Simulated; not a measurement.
# Mo6CoRu, PBE: a self-consistent calculation at fixed positions

Program: an electronic-structure code (development build), plane waves with its own PAW datasets. The cell is a crystal's, with a point defect. It was generated, and needn't be a real material.

## Input

Lengths are in Å, energies in eV and positions fractional. Keys for the starting density, mixing and convergence are left out.

```yaml
crystal:
  lattice:
    - [4.839815, 0.01885, 0.105269]
    - [0.01885, 4.992462, -0.005962]
    - [0.105269, -0.005962, 4.958186]
  atoms:
    - { symbol: Mo, position: [0.258971, 0.022061, 0.459296] }
    - { symbol: Mo, position: [0.482074, 0.750774, 0.022379] }
    - { symbol: Mo, position: [0.733448, 0.062926, 0.473795] }
    - { symbol: Mo, position: [0.474925, 0.286889, 0.012994] }
    - { symbol: Mo, position: [0.015351, 0.517432, 0.730249] }
    - { symbol: Mo, position: [0.967741, 0.512341, 0.221686] }
    - { symbol: Co, position: [0.01979, 0.011631, 0.004681] }
    - { symbol: Ru, position: [0.512804, 0.497588, 0.467615] }
kpoints:
  mp_grid: { grid: [4, 4, 4], shift: [0.5, 0.5, 0.0] }
magnetization:
  spin_polarized: false
scf:
  occupations: { method: gaussian, width: 0.0184 }
  lower_state_search: "off"
hamiltonian:
  pseudopotentials: { kind: paw }
  xc: pbe
basis:
  ecutwfc: 420
```

## Result

- Free energy: -40738.5251 eV per cell, -5092.3156 eV per atom (its zero depends on the PAW datasets)
- Energy extrapolated to zero smearing: -40738.5237 eV per cell
- Valence electrons: 117
- k-points at the start of the run: 32
- Spin: not polarised

Electrons near each atom are the smooth valence density's integral over a sphere (radii in Å: Mo 1.40, Co 1.39, Ru 1.40). The spheres may overlap, only waves up to 11 Å⁻¹ are summed, and the values aren't ionic charges.

| Atom | Electrons |
|---|---|
| Mo 1 | 13.05 |
| Mo 2 | 13.01 |
| Mo 3 | 13.09 |
| Mo 4 | 13.10 |
| Mo 5 | 12.82 |
| Mo 6 | 13.05 |
| Co 7 | 16.90 |
| Ru 8 | 15.72 |

Long-wave Fourier components of the smooth valence density, as its integral over the cell times exp(-iG·r), in electrons:

| h k l | d, Å | Re | Im |
|---|---|---|---|
| 0 1 0 | 4.992 | -1.45 | -4.76 |
| 0 0 1 | 4.955 | 3.19 | -10.1 |
| 1 0 0 | 4.836 | 0.08 | -2.67 |
| 1 0 1 | 3.538 | 10.1 | -0.36 |
| 0 1 -1 | 3.521 | 5.69 | 5.67 |
| 0 1 1 | 3.512 | 4.32 | 2.30 |
| 1 1 0 | 3.487 | 9.09 | -2.86 |
| 1 -1 0 | 3.460 | 5.77 | -4.77 |
| 1 0 -1 | 3.389 | 6.77 | -8.76 |
| 1 1 1 | 2.892 | -0.43 | -4.44 |
| 1 -1 1 | 2.881 | 5.39 | -1.16 |
| 1 1 -1 | 2.813 | 6.99 | 0.23 |
| 1 -1 -1 | 2.795 | 10.2 | 3.24 |
| 0 2 0 | 2.496 | 29.9 | -6.99 |

This state isn't known to be the ground state.
